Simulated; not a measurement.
# B3, PBE: a self-consistent calculation at fixed positions

Program: an electronic-structure code (development build), plane waves with its own PAW datasets. The cell is a known structure type with other elements put in, then strained and with its atoms displaced. It was generated, and needn't be a real material.

## Input

Lengths are in Å, energies in eV and positions fractional. Keys for the starting density, mixing and convergence are left out.

```yaml
crystal:
  lattice:
    - [1.2606, 2.177817, 0.004861]
    - [-1.269411, 2.182904, 0.003832]
    - [0.001184, 0.005773, 2.911553]
  atoms:
    - { symbol: B, position: [0.365038, 0.32548, 0.488489] }
    - { symbol: B, position: [0.635149, 0.695404, 0.513312] }
    - { symbol: B, position: [0.015726, 0.022787, 0.014921] }
kpoints:
  mp_grid: { grid: [8, 8, 6], shift: [0.0, 0.5, 0.5] }
magnetization:
  spin_polarized: false
scf:
  occupations: { method: gaussian, width: 0.1588 }
  lower_state_search: "off"
hamiltonian:
  pseudopotentials: { kind: paw }
  xc: pbe
basis:
  ecutwfc: 420
```

## Result

- Free energy: -462.1377 eV per cell, -154.0459 eV per atom (its zero depends on the PAW datasets)
- Energy extrapolated to zero smearing: -462.1349 eV per cell
- Valence electrons: 9
- k-points at the start of the run: 192
- Spin: not polarised

Electrons near each atom are the smooth valence density's integral over a sphere (radii in Å: B 1.15). The spheres may overlap, only waves up to 11 Å⁻¹ are summed, and the values aren't ionic charges.

| Atom | Electrons |
|---|---|
| B 1 | 4.53 |
| B 2 | 4.52 |
| B 3 | 3.00 |

Long-wave Fourier components of the smooth valence density, as its integral over the cell times exp(-iG·r), in electrons:

| h k l | d, Å | Re | Im |
|---|---|---|---|
| 0 0 1 | 2.912 | -1.73 | -0.10 |
| 0 1 0 | 2.192 | 0.01 | -0.06 |
| 1 0 0 | 2.184 | -0.52 | -0.07 |
| 1 1 0 | 2.180 | -0.06 | -0.12 |
| 0 1 1 | 1.752 | 0.44 | -0.07 |
| 0 1 -1 | 1.750 | 0.54 | -0.03 |
| 1 0 1 | 1.750 | 0.74 | -0.05 |
| 1 1 1 | 1.749 | 0.55 | -0.10 |
| 1 0 -1 | 1.745 | 0.81 | 0.00 |
| 1 1 -1 | 1.742 | 0.46 | -0.05 |
| 0 0 2 | 1.456 | 0.25 | 0.01 |
| 1 -1 0 | 1.265 | -0.23 | -0.01 |
| 1 2 0 | 1.263 | -0.34 | 0.05 |
| 2 1 0 | 1.258 | -0.23 | 0.03 |

This state isn't known to be the ground state.
